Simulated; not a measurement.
# Na6O5Pb, a composed functional: a self-consistent calculation at fixed positions

Program: an electronic-structure code (development build), plane waves with its own PAW datasets. The cell is a known structure type with other elements put in, at an estimated volume, with no exact symmetry. It was generated, and needn't be a real material.

## Input

Lengths are in Å, energies in eV and positions fractional. Keys for the starting density, mixing and convergence are left out.

```yaml
crystal:
  lattice:
    - [-0.0299302, -0.0655732, 5.64208322]
    - [3.71922841, -3.83676695, 2.84581197]
    - [3.81332908, 3.90093742, -2.88741114]
  atoms:
    - { symbol: Na, position: [0.275154, 0.021816, 0.590208] }
    - { symbol: Na, position: [0.274176, 0.448925, 0.004407] }
    - { symbol: Na, position: [0.642575, 0.025492, 0.439446] }
    - { symbol: Na, position: [0.667981, 0.586873, 0.982623] }
    - { symbol: O, position: [0.036721, 0.220855, 0.309329] }
    - { symbol: O, position: [0.292391, 0.774519, 0.269225] }
    - { symbol: O, position: [0.970892, 0.724798, 0.701327] }
    - { symbol: O, position: [0.729253, 0.297662, 0.705211] }
    - { symbol: O, position: [0.432979, 0.034976, 0.989466] }
    - { symbol: Na, position: [0.741139, 0.488745, 0.510747] }
    - { symbol: Na, position: [0.234069, 0.519376, 0.495688] }
    - { symbol: Pb, position: [0.087825, 0.010642, 0.036828] }
kpoints:
  mp_grid: { grid: [4, 4, 4], shift: [0.0, 0.5, 0.5] }
magnetization:
  spin_polarized: false
scf:
  occupations: { method: fermi_dirac }
  lower_state_search: "off"
hamiltonian:
  pseudopotentials: { kind: paw }
  xc:
    exchange: { pbe: { weight: 1.0, kappa: 1.086, mu: 0.1379 } }
    correlation: pbe
basis:
  ecutwfc: 420
```

## Result

- Free energy: -23431.8536 eV per cell, -1952.6545 eV per atom (its zero depends on the PAW datasets)
- Energy extrapolated to zero smearing: -23431.8535 eV per cell
- Valence electrons: 98
- k-points at the start of the run: 32
- Spin: not polarised

Electrons near each atom are the smooth valence density's integral over a sphere (radii in Å: Na 1.40, O 0.95, Pb 1.40). The spheres may overlap, only waves up to 11 Å⁻¹ are summed, and the values aren't ionic charges.

| Atom | Electrons |
|---|---|
| Na 1 | 8.96 |
| Na 2 | 8.56 |
| Na 3 | 8.65 |
| Na 4 | 8.44 |
| O 5 | 5.77 |
| O 6 | 5.82 |
| O 7 | 5.58 |
| O 8 | 5.63 |
| O 9 | 5.59 |
| Na 10 | 8.99 |
| Na 11 | 8.57 |
| Pb 12 | 12.81 |

Long-wave Fourier components of the smooth valence density, as the integral over the cell of the density times exp(-iG·r), in electrons:

| h k l | d, Å | Re | Im |
|---|---|---|---|
| 0 0 1 | 5.419 | -3.76 | 0.26 |
| 0 1 0 | 5.330 | 1.53 | -2.14 |
| 1 1 -1 | 4.596 | 8.57 | -2.78 |
| 1 0 -1 | 4.538 | 9.51 | -7.73 |
| 1 0 0 | 4.494 | 1.70 | -9.99 |
| 1 1 0 | 4.492 | 4.82 | -11.1 |
| 0 1 -1 | 3.835 | 3.05 | 7.64 |
| 0 1 1 | 3.766 | 2.63 | -2.89 |
| 1 1 -2 | 2.972 | -3.78 | 3.77 |
| 1 0 -2 | 2.940 | -4.45 | 0.56 |
| 1 2 -1 | 2.929 | 5.05 | 2.16 |
| 1 0 1 | 2.904 | -7.65 | -6.48 |
| 1 1 1 | 2.888 | -0.70 | -6.67 |
| 1 -1 0 | 2.888 | -1.77 | -7.36 |

This state isn't known to be the ground state.
